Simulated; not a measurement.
# Cs2Gd2Mn2Se6, PBE: a self-consistent calculation at fixed positions

Program: an electronic-structure code (development build), plane waves with its own PAW datasets. The cell is strained, with displaced atoms. It was generated, and needn't be a real material.

## Input

Lengths are in Å, energies in eV and positions fractional. Keys for the starting density, mixing and convergence are left out.

```yaml
crystal:
  lattice:
    - [4.231206, -0.027838, 0.034982]
    - [2.167397, -7.82896, 0.075011]
    - [-0.091993, 0.081297, -11.146445]
  atoms:
    - { symbol: Cs, position: [0.707018, 0.522876, 0.750195] }
    - { symbol: Cs, position: [0.308156, 0.445243, 0.264674] }
    - { symbol: Gd, position: [0.917177, 0.989845, 0.002003] }
    - { symbol: Gd, position: [0.975852, 0.016706, 0.495374] }
    - { symbol: Mn, position: [0.454572, 0.072522, 0.752414] }
    - { symbol: Mn, position: [0.510975, 0.91406, 0.262798] }
    - { symbol: Se, position: [0.449125, 0.22847, 0.951903] }
    - { symbol: Se, position: [0.623762, 0.764325, 0.411462] }
    - { symbol: Se, position: [0.594821, 0.764723, 0.041744] }
    - { symbol: Se, position: [0.347056, 0.25543, 0.546257] }
    - { symbol: Se, position: [0.972544, 0.853514, 0.76481] }
    - { symbol: Se, position: [0.933911, 0.101273, 0.230046] }
kpoints:
  mp_grid: { grid: [5, 3, 2], shift: [0.5, 0.5, 0.0] }
magnetization:
  spin_polarized: false
scf:
  occupations: { method: fermi_dirac }
  lower_state_search: "off"
hamiltonian:
  pseudopotentials: { kind: paw }
  xc: pbe
basis:
  ecutwfc: 420
```

## Result

- Free energy: -70613.2773 eV per cell, -5884.4398 eV per atom (its zero depends on the PAW datasets)
- Energy extrapolated to zero smearing: -70612.3035 eV per cell
- Valence electrons: 180
- k-points at the start of the run: 16
- Spin: not polarised

Electrons near each atom are the smooth valence density's integral over a sphere (radii in Å: Cs 1.40, Gd 1.40, Mn 1.40, Se 1.40). The spheres may overlap, only waves up to 11 Å⁻¹ are summed, and the values aren't ionic charges.

| Atom | Electrons |
|---|---|
| Cs 1 | 6.72 |
| Cs 2 | 6.69 |
| Gd 3 | 16.10 |
| Gd 4 | 15.78 |
| Mn 5 | 14.11 |
| Mn 6 | 14.66 |
| Se 7 | 15.14 |
| Se 8 | 15.34 |
| Se 9 | 15.02 |
| Se 10 | 15.02 |
| Se 11 | 15.03 |
| Se 12 | 15.09 |

Long-wave Fourier components of the smooth valence density, as its integral over the cell times exp(-iG·r), in electrons:

| h k l | d, Å | Re | Im |
|---|---|---|---|
| 0 0 1 | 11.144 | 3.52 | -3.71 |
| 0 1 0 | 7.814 | 68.2 | 1.97 |
| 0 1 -1 | 6.442 | -4.76 | 8.02 |
| 0 1 1 | 6.355 | 14.3 | 0.23 |
| 0 0 2 | 5.572 | 5.55 | 9.16 |
| 0 1 -2 | 4.568 | 9.51 | -10.1 |
| 0 1 2 | 4.506 | -9.44 | -5.67 |
| 1 1 0 | 4.097 | -13.6 | 14.1 |
| 1 0 0 | 4.070 | -17.5 | 15.1 |
| 0 2 0 | 3.907 | -3.54 | 3.83 |
| 1 1 -1 | 3.870 | 29.9 | 13.2 |
| 1 0 -1 | 3.838 | -14.0 | 7.92 |
| 1 1 1 | 3.821 | -18.9 | 3.25 |
| 1 0 1 | 3.808 | 4.31 | 13.9 |

This state isn't known to be the ground state.
